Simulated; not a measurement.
# Tb5H10Eu4Ga4Sn4, a composed functional: a self-consistent calculation at fixed positions

Program: an electronic-structure code (development build), plane waves with its own PAW datasets. The cell is a stack of two films. It was generated, and needn't be a real material.

## Input

Lengths are in Å, energies in eV and positions fractional. Keys for the starting density, mixing and convergence are left out.

```yaml
crystal:
  lattice:
    - [4.235864, 0.029283, -0.139371]
    - [2.092572, -3.727561, -0.202476]
    - [-1.172672, 1.290156, 33.807547]
  atoms:
    - { symbol: Tb, position: [0.323412, 0.445445, 0.029506] }
    - { symbol: Tb, position: [0.647927, 0.777622, 0.100615] }
    - { symbol: Tb, position: [0.950936, 0.104912, 0.172121] }
    - { symbol: Tb, position: [0.302937, 0.457709, 0.242027] }
    - { symbol: Tb, position: [0.617035, 0.813169, 0.310619] }
    - { symbol: H, position: [0.637552, 0.793998, 0.055236] }
    - { symbol: H, position: [0.992893, 0.121538, 0.124382] }
    - { symbol: H, position: [0.271058, 0.443549, 0.188742] }
    - { symbol: H, position: [0.6479, 0.806838, 0.256774] }
    - { symbol: H, position: [0.927514, 0.15392, 0.329237] }
    - { symbol: H, position: [0.980567, 0.097221, 0.017778] }
    - { symbol: H, position: [0.287492, 0.440174, 0.08565] }
    - { symbol: H, position: [0.657558, 0.786237, 0.157385] }
    - { symbol: H, position: [0.003106, 0.074428, 0.219016] }
    - { symbol: H, position: [0.324891, 0.416955, 0.291673] }
    - { symbol: Eu, position: [0.032984, 0.281567, 0.70677] }
    - { symbol: Eu, position: [0.071856, 0.259671, 0.377444] }
    - { symbol: Eu, position: [0.028115, 0.268461, 0.866639] }
    - { symbol: Eu, position: [0.052784, 0.235681, 0.549063] }
    - { symbol: Ga, position: [0.401793, 0.5591, 0.805199] }
    - { symbol: Ga, position: [0.706335, 0.917729, 0.48844] }
    - { symbol: Ga, position: [0.411211, 0.578973, 0.924748] }
    - { symbol: Ga, position: [0.741764, 0.858534, 0.601621] }
    - { symbol: Sn, position: [0.711856, 0.939777, 0.784528] }
    - { symbol: Sn, position: [0.390149, 0.551907, 0.459554] }
    - { symbol: Sn, position: [0.764738, 0.927454, 0.956149] }
    - { symbol: Sn, position: [0.379401, 0.556798, 0.627765] }
kpoints:
  mp_grid: { grid: [5, 5, 1], shift: [0.5, 0.0, 0.5] }
magnetization:
  spin_polarized: false
scf:
  occupations: { method: fermi_dirac, width: 0.0618 }
  lower_state_search: "off"
hamiltonian:
  pseudopotentials: { kind: paw }
  xc: { exchange: { rpw86: 0.14, slater: 0.86 }, correlation: pbe }
basis:
  ecutwfc: 420
```

## Result

- Free energy: -121000.7366 eV per cell, -4481.5088 eV per atom (its zero depends on the PAW datasets)
- Energy extrapolated to zero smearing: -120998.7573 eV per cell
- Valence electrons: 281
- k-points at the start of the run: 13
- Spin: not polarised

Electrons near each atom are the smooth valence density's integral over a sphere (radii in Å: Tb 1.40, H 0.66, Eu 1.40, Ga 1.40, Sn 1.40). The spheres may overlap, only waves up to 11 Å⁻¹ are summed, and the values aren't ionic charges.

| Atom | Electrons |
|---|---|
| Tb 1 | 16.88 |
| Tb 2 | 17.20 |
| Tb 3 | 17.31 |
| Tb 4 | 17.14 |
| Tb 5 | 17.00 |
| H 6 | 0.79 |
| H 7 | 0.72 |
| H 8 | 0.67 |
| H 9 | 0.66 |
| H 10 | 0.68 |
| H 11 | 0.54 |
| H 12 | 0.64 |
| H 13 | 0.64 |
| H 14 | 0.75 |
| H 15 | 0.70 |
| Eu 16 | 14.60 |
| Eu 17 | 14.83 |
| Eu 18 | 14.68 |
| Eu 19 | 14.71 |
| Ga 20 | 12.21 |
| Ga 21 | 12.08 |
| Ga 22 | 12.08 |
| Ga 23 | 12.20 |
| Sn 24 | 12.42 |
| Sn 25 | 12.31 |
| Sn 26 | 12.30 |
| Sn 27 | 12.36 |

Long-wave Fourier components of the smooth valence density, as its integral over the cell times exp(-iG·r), in electrons:

| h k l | d, Å | Re | Im |
|---|---|---|---|
| 0 0 1 | 33.683 | 4.87 | -4.04 |
| 0 0 2 | 16.841 | 1.28 | -3.22 |
| 0 0 3 | 11.227 | -10.5 | 14.0 |
| 0 0 4 | 8.421 | 0.34 | -14.9 |
| 0 0 5 | 6.737 | 2.17 | 1.03 |
| 0 0 6 | 5.614 | -0.42 | 16.7 |
| 0 0 7 | 4.812 | -17.2 | -12.8 |
| 0 0 8 | 4.210 | -6.95 | 10.3 |
| 0 0 9 | 3.743 | -14.4 | -29.2 |
| 0 1 -1 | 3.742 | -13.6 | 11.9 |
| 0 1 0 | 3.734 | -13.5 | -0.71 |
| 1 0 0 | 3.707 | -7.33 | 1.12 |
| 0 1 -2 | 3.704 | -5.32 | 18.7 |
| 1 0 -1 | 3.694 | -9.22 | -7.37 |

This state isn't known to be the ground state.
